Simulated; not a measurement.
# Br6La2, r2SCAN with spin-orbit coupling: a self-consistent calculation at fixed positions

Program: an electronic-structure code (development build), plane waves with its own PAW datasets. The cell is strained, with displaced atoms. It was generated, and needn't be a real material.

## Input

Lengths are in Å, energies in eV and positions fractional. Keys for the starting density, mixing and convergence are left out.

```yaml
crystal:
  lattice:
    - [8.158673, -0.210541, -0.002491]
    - [-4.26167, 6.909958, -0.008994]
    - [-0.001411, -0.006698, 4.511814]
  atoms:
    - { symbol: Br, position: [0.400806, 0.29632, 0.244561] }
    - { symbol: Br, position: [0.086626, 0.377754, 0.747081] }
    - { symbol: Br, position: [0.697557, 0.086364, 0.257779] }
    - { symbol: Br, position: [0.622972, 0.710401, 0.735528] }
    - { symbol: Br, position: [0.906716, 0.620509, 0.235382] }
    - { symbol: Br, position: [0.302726, 0.913844, 0.739448] }
    - { symbol: La, position: [0.337072, 0.662317, 0.237989] }
    - { symbol: La, position: [0.672941, 0.344055, 0.752259] }
kpoints:
  mp_grid: { grid: [3, 3, 4], shift: [0.0, 0.5, 0.5] }
magnetization:
  noncollinear: true
  spin_orbit: true
scf:
  occupations: { method: methfessel_paxton, width: 0.2123 }
hamiltonian:
  pseudopotentials: { kind: paw_fr }
  xc: r2scan
basis:
  ecutwfc: 500
```

## Result

- Free energy: -29256.1477 eV per cell, -3657.0185 eV per atom (its zero depends on the PAW datasets)
- Energy extrapolated to zero smearing: -29256.1477 eV per cell
- Valence electrons: 64
- k-points at the start of the run: 18
- Spin: spinor wavefunctions, with every site's spin moment under 0.01 μB

Electrons near each atom are the smooth valence density's integral over a sphere (radii in Å: Br 1.40, La 1.40). The spheres may overlap, only waves up to 11 Å⁻¹ are summed, and the values aren't ionic charges.

| Atom | Electrons |
|---|---|
| Br 1 | 6.16 |
| Br 2 | 6.14 |
| Br 3 | 6.15 |
| Br 4 | 6.14 |
| Br 5 | 6.16 |
| Br 6 | 6.14 |
| La 7 | 8.01 |
| La 8 | 8.05 |

Long-wave Fourier components of the smooth valence density, as its integral over the cell times exp(-iG·r), in electrons:

| h k l | d, Å | Re | Im |
|---|---|---|---|
| 1 -1 0 | 7.158 | -10.3 | -0.50 |
| 1 0 0 | 6.834 | -11.3 | 1.18 |
| 0 1 0 | 6.798 | -10.7 | 0.19 |
| 0 0 1 | 4.512 | 0.13 | 0.03 |
| 2 -1 0 | 4.075 | 2.82 | 0.71 |
| 1 -2 0 | 4.052 | 1.67 | -0.01 |
| 1 1 0 | 3.875 | 1.39 | -0.48 |
| 1 -1 1 | 3.818 | 2.16 | -0.40 |
| 1 -1 -1 | 3.815 | -2.43 | -0.37 |
| 1 0 -1 | 3.769 | 2.82 | -1.07 |
| 0 1 -1 | 3.764 | -3.46 | 0.08 |
| 1 0 1 | 3.761 | -2.19 | 0.47 |
| 0 1 1 | 3.754 | 1.79 | 0.04 |
| 2 -2 0 | 3.579 | -8.34 | -0.35 |

This state isn't known to be the ground state.
